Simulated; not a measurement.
# F6Rb2Co, a composed functional: a self-consistent calculation at fixed positions

Program: an electronic-structure code (development build), plane waves with its own PAW datasets. The cell is a slab in vacuum. It was generated, and needn't be a real material.

## Input

Lengths are in Å, energies in eV and positions fractional. Keys for the starting density, mixing and convergence are left out.

```yaml
crystal:
  lattice:
    - [6.024845, 0.0, 0.0]
    - [2.784576, 5.286602, 0.0]
    - [0.0, 0.0, 13.195792]
  atoms:
    - { symbol: F, position: [0.296919, 0.321402, 0.106504] }
    - { symbol: F, position: [0.029923, 0.448967, 0.248796] }
    - { symbol: F, position: [0.001778, 0.053674, 0.261362] }
    - { symbol: F, position: [0.291401, 0.895225, 0.117497] }
    - { symbol: F, position: [0.398126, 0.076576, 0.255431] }
    - { symbol: F, position: [0.886865, 0.313941, 0.120058] }
    - { symbol: Rb, position: [0.468833, 0.543186, 0.27569] }
    - { symbol: Rb, position: [0.816132, 0.857179, 0.089202] }
    - { symbol: Co, position: [0.171876, 0.167884, 0.179497] }
kpoints:
  mp_grid: { grid: [4, 4, 1], shift: [0.5, 0.0, 0.0] }
magnetization:
  spin_polarized: false
scf:
  occupations: { method: fermi_dirac }
  lower_state_search: "off"
hamiltonian:
  pseudopotentials: { kind: paw }
  xc:
    exchange: { pbe: { weight: 1.0, kappa: 1.247, mu: 0.1442 } }
    correlation: pbesol
basis:
  ecutwfc: 420
```

## Result

- Free energy: -16389.1906 eV per cell, -1821.0212 eV per atom (its zero depends on the PAW datasets)
- Energy extrapolated to zero smearing: -16389.0599 eV per cell
- Valence electrons: 77
- k-points at the start of the run: 8
- Spin: not polarised

Electrons near each atom are the smooth valence density's integral over a sphere (radii in Å: F 0.96, Rb 1.40, Co 1.39). The spheres may overlap, only waves up to 11 Å⁻¹ are summed, and the values aren't ionic charges.

| Atom | Electrons |
|---|---|
| F 1 | 6.73 |
| F 2 | 6.74 |
| F 3 | 6.69 |
| F 4 | 6.79 |
| F 5 | 6.87 |
| F 6 | 6.76 |
| Rb 7 | 7.44 |
| Rb 8 | 7.44 |
| Co 9 | 20.86 |

Long-wave Fourier components of the smooth valence density, as its integral over the cell times exp(-iG·r), in electrons:

| h k l | d, Å | Re | Im |
|---|---|---|---|
| 0 0 1 | 13.196 | 27.9 | -62.6 |
| 0 0 2 | 6.598 | -31.2 | -35.0 |
| 1 0 0 | 5.331 | 12.4 | -21.9 |
| 0 1 0 | 5.287 | 10.6 | -21.3 |
| 1 1 0 | 5.137 | -11.4 | -19.2 |
| 1 0 1 | 4.943 | -13.3 | -16.9 |
| 1 0 -1 | 4.943 | 26.8 | 3.56 |
| 0 1 1 | 4.907 | -12.9 | -15.5 |
| 0 1 -1 | 4.907 | 25.8 | 0.91 |
| 1 1 1 | 4.787 | -25.6 | 3.21 |
| 1 1 -1 | 4.787 | 10.6 | -14.7 |
| 0 0 3 | 4.399 | -20.2 | 5.84 |
| 1 0 2 | 4.146 | -17.3 | 4.52 |
| 1 0 -2 | 4.146 | 6.44 | 24.1 |

This state isn't known to be the ground state.
